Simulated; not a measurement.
# Pt8K2B2, PBE: a self-consistent calculation at fixed positions

Program: an electronic-structure code (development build), plane waves with its own PAW datasets. The cell is a known structure type with other elements put in, then strained and with its atoms displaced. It was generated, and needn't be a real material.

## Input

Lengths are in Å, energies in eV and positions fractional. Keys for the starting density, mixing and convergence are left out.

```yaml
crystal:
  lattice:
    - [2.909064, 4.963604, -0.055471]
    - [-2.888128, 4.951517, -0.04444]
    - [-0.014612, -0.076409, 7.564223]
  atoms:
    - { symbol: Pt, position: [0.500486, 0.496877, 0.314911] }
    - { symbol: Pt, position: [0.488256, 0.004251, 0.29732] }
    - { symbol: Pt, position: [0.006362, 0.493881, 0.302016] }
    - { symbol: Pt, position: [0.006502, 0.497413, 0.695041] }
    - { symbol: Pt, position: [0.51098, 0.980406, 0.689492] }
    - { symbol: Pt, position: [0.498722, 0.499722, 0.698927] }
    - { symbol: K, position: [0.012105, 0.987815, 0.504742] }
    - { symbol: Pt, position: [0.34254, 0.331286, 0.993573] }
    - { symbol: Pt, position: [0.687545, 0.66562, 0.990525] }
    - { symbol: K, position: [0.008986, 0.996442, 0.011508] }
    - { symbol: B, position: [0.339745, 0.347186, 0.496163] }
    - { symbol: B, position: [0.650753, 0.680571, 0.506763] }
kpoints:
  mp_grid: { grid: [4, 4, 3], shift: [0.5, 0.0, 0.5] }
magnetization:
  spin_polarized: false
scf:
  occupations: { method: fermi_dirac }
  lower_state_search: "off"
hamiltonian:
  pseudopotentials: { kind: paw }
  xc: pbe
basis:
  ecutwfc: 420
```

## Result

- Free energy: -103573.8419 eV per cell, -8631.1535 eV per atom (its zero depends on the PAW datasets)
- Energy extrapolated to zero smearing: -103573.6767 eV per cell
- Valence electrons: 168
- k-points at the start of the run: 24
- Spin: not polarised

Electrons near each atom are the smooth valence density's integral over a sphere (radii in Å: Pt 1.40, K 1.40, B 1.15). The spheres may overlap, only waves up to 11 Å⁻¹ are summed, and the values aren't ionic charges.

| Atom | Electrons |
|---|---|
| Pt 1 | 17.07 |
| Pt 2 | 16.96 |
| Pt 3 | 16.94 |
| Pt 4 | 16.98 |
| Pt 5 | 17.07 |
| Pt 6 | 17.06 |
| K 7 | 7.97 |
| Pt 8 | 16.78 |
| Pt 9 | 16.79 |
| K 10 | 7.89 |
| B 11 | 3.08 |
| B 12 | 3.10 |

Long-wave Fourier components of the smooth valence density, as its integral over the cell times exp(-iG·r), in electrons:

| h k l | d, Å | Re | Im |
|---|---|---|---|
| 0 0 1 | 7.563 | -5.83 | 1.31 |
| 1 0 0 | 5.013 | -31.9 | -1.05 |
| 0 1 0 | 4.995 | -32.7 | 1.06 |
| 1 1 0 | 4.957 | -33.2 | 0.50 |
| 1 0 -1 | 4.205 | 1.32 | 2.77 |
| 1 1 -1 | 4.185 | -4.68 | 1.28 |
| 0 1 -1 | 4.181 | 0.81 | 0.97 |
| 0 1 1 | 4.155 | -4.75 | -2.61 |
| 1 0 1 | 4.153 | -2.92 | 0.68 |
| 1 1 1 | 4.108 | -4.40 | 0.99 |
| 0 0 2 | 3.781 | -17.9 | 0.93 |
| 1 0 -2 | 3.039 | 14.0 | 3.40 |
| 1 1 -2 | 3.036 | 15.1 | 0.41 |
| 0 1 -2 | 3.025 | 13.0 | 4.94 |

This state isn't known to be the ground state.
